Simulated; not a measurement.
# Sb3Ti2Cu, PBE: a self-consistent calculation at fixed positions

Program: an electronic-structure code (development build), plane waves with its own PAW datasets. The cell is strained, with displaced atoms. It was generated, and needn't be a real material.

## Input

Lengths are in Å, energies in eV and positions fractional. Keys for the starting density, mixing and convergence are left out.

```yaml
crystal:
  lattice:
    - [4.012753, -0.002261, -0.004355]
    - [-0.002261, 4.016084, -0.004923]
    - [-0.009594, -0.010847, 8.868073]
  atoms:
    - { symbol: Sb, position: [0.008581, 0.490249, 0.380094] }
    - { symbol: Sb, position: [0.508501, 0.001686, 0.612366] }
    - { symbol: Ti, position: [0.999554, 0.509588, 0.727855], spin: 1, spin_axis: [0.31259, 0.10338, 0.94425] }
    - { symbol: Ti, position: [0.491969, 0.98526, 0.270938], spin: 1, spin_axis: [-0.18402, -0.84412, -0.50359] }
    - { symbol: Sb, position: [0.500049, 0.500776, 0.000589] }
    - { symbol: Cu, position: [0.997159, 0.998182, 0.002549], spin: 1, spin_axis: [-0.92472, -0.01966, 0.38014] }
kpoints:
  mp_grid: { grid: [5, 5, 2], shift: [0.0, 0.0, 0.5] }
magnetization:
  noncollinear: true
  spin_orbit: false
scf:
  occupations: { method: fermi_dirac }
hamiltonian:
  pseudopotentials: { kind: paw }
  xc: pbe
basis:
  ecutwfc: 420
```

## Result

- Free energy: -31078.9061 eV per cell, -5179.8177 eV per atom (its zero depends on the PAW datasets)
- Energy extrapolated to zero smearing: -31078.8301 eV per cell
- Valence electrons: 88
- k-points at the start of the run: 50
- Spin: spinor wavefunctions, with every site's spin moment under 0.01 μB

Electrons near each atom are the smooth valence density's integral over a sphere (radii in Å: Sb 1.40, Ti 1.40, Cu 1.40). The spheres may overlap, only waves up to 11 Å⁻¹ are summed, and the values aren't ionic charges.

| Atom | Electrons |
|---|---|
| Sb 1 | 13.06 |
| Sb 2 | 13.04 |
| Ti 3 | 10.54 |
| Ti 4 | 10.56 |
| Sb 5 | 13.00 |
| Cu 6 | 18.24 |

Long-wave Fourier components of the smooth valence density, as its integral over the cell times exp(-iG·r), in electrons:

| h k l | d, Å | Re | Im |
|---|---|---|---|
| 0 0 1 | 8.868 | 8.47 | -0.85 |
| 0 0 2 | 4.434 | 12.8 | -0.63 |
| 0 1 0 | 4.016 | 5.32 | 0.81 |
| 1 0 0 | 4.013 | 5.31 | -0.13 |
| 0 1 -1 | 3.662 | 5.28 | 3.51 |
| 1 0 -1 | 3.659 | 6.91 | -2.20 |
| 0 1 1 | 3.655 | 5.11 | -2.31 |
| 1 0 1 | 3.653 | 4.55 | 2.84 |
| 0 1 -2 | 2.980 | 6.12 | 13.1 |
| 1 0 -2 | 2.978 | 3.84 | -12.5 |
| 0 1 2 | 2.973 | 6.93 | -14.9 |
| 1 0 2 | 2.972 | 5.97 | 13.8 |
| 0 0 3 | 2.956 | 39.0 | -0.01 |
| 1 -1 0 | 2.840 | -7.96 | 1.31 |

This state isn't known to be the ground state.
